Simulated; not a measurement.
# MnPd2, PBE: a self-consistent calculation at fixed positions

Program: an electronic-structure code (development build), plane waves with its own PAW datasets. The cell is a known structure type with other elements put in, then strained and with its atoms displaced. It was generated, and needn't be a real material.

## Input

Lengths are in Å, energies in eV and positions fractional. Keys for the starting density, mixing and convergence are left out.

```yaml
crystal:
  lattice:
    - [0.014483, 3.033867, -0.009974]
    - [3.107857, 0.014483, 0.114094]
    - [1.415422, 1.536916, -3.874426]
  atoms:
    - { symbol: Mn, position: [0.970375, 0.976109, 0.995057] }
    - { symbol: Pd, position: [0.293094, 0.37367, 0.294526] }
    - { symbol: Pd, position: [0.661884, 0.635453, 0.734691] }
kpoints:
  mp_grid: { grid: [6, 6, 5], shift: [0.0, 0.5, 0.5] }
magnetization:
  spin_polarized: false
scf:
  occupations: { method: fermi_dirac }
  lower_state_search: "off"
hamiltonian:
  pseudopotentials: { kind: paw }
  xc: pbe
basis:
  ecutwfc: 420
```

## Result

- Free energy: -17841.6846 eV per cell, -5947.2282 eV per atom (its zero depends on the PAW datasets)
- Energy extrapolated to zero smearing: -17841.5998 eV per cell
- Valence electrons: 51
- k-points at the start of the run: 90
- Spin: not polarised

Electrons near each atom are the smooth valence density's integral over a sphere (radii in Å: Mn 1.40, Pd 1.40). The spheres may overlap, only waves up to 11 Å⁻¹ are summed, and the values aren't ionic charges.

| Atom | Electrons |
|---|---|
| Mn 1 | 15.39 |
| Pd 2 | 17.95 |
| Pd 3 | 18.08 |

Long-wave Fourier components of the smooth valence density, as its integral over the cell times exp(-iG·r), in electrons:

| h k l | d, Å | Re | Im |
|---|---|---|---|
| 0 0 1 | 3.918 | 6.83 | 0.82 |
| 0 1 0 | 2.959 | -5.43 | 2.00 |
| 1 0 1 | 2.836 | -8.48 | 1.27 |
| 1 0 0 | 2.822 | 1.08 | 0.60 |
| 0 1 1 | 2.814 | -3.15 | 3.39 |
| 1 1 1 | 2.179 | 23.8 | 3.26 |
| 1 -1 0 | 2.158 | 23.3 | 2.91 |
| 0 1 -1 | 2.075 | 20.8 | 1.74 |
| 1 0 2 | 1.986 | 17.5 | 1.39 |
| 1 0 -1 | 1.973 | 21.0 | 4.38 |
| 0 0 2 | 1.959 | -5.85 | 2.92 |
| 1 1 0 | 1.944 | 1.26 | 1.76 |
| 1 -1 1 | 1.937 | 9.29 | 0.65 |
| 0 1 2 | 1.929 | 19.3 | -1.14 |

This state isn't known to be the ground state.
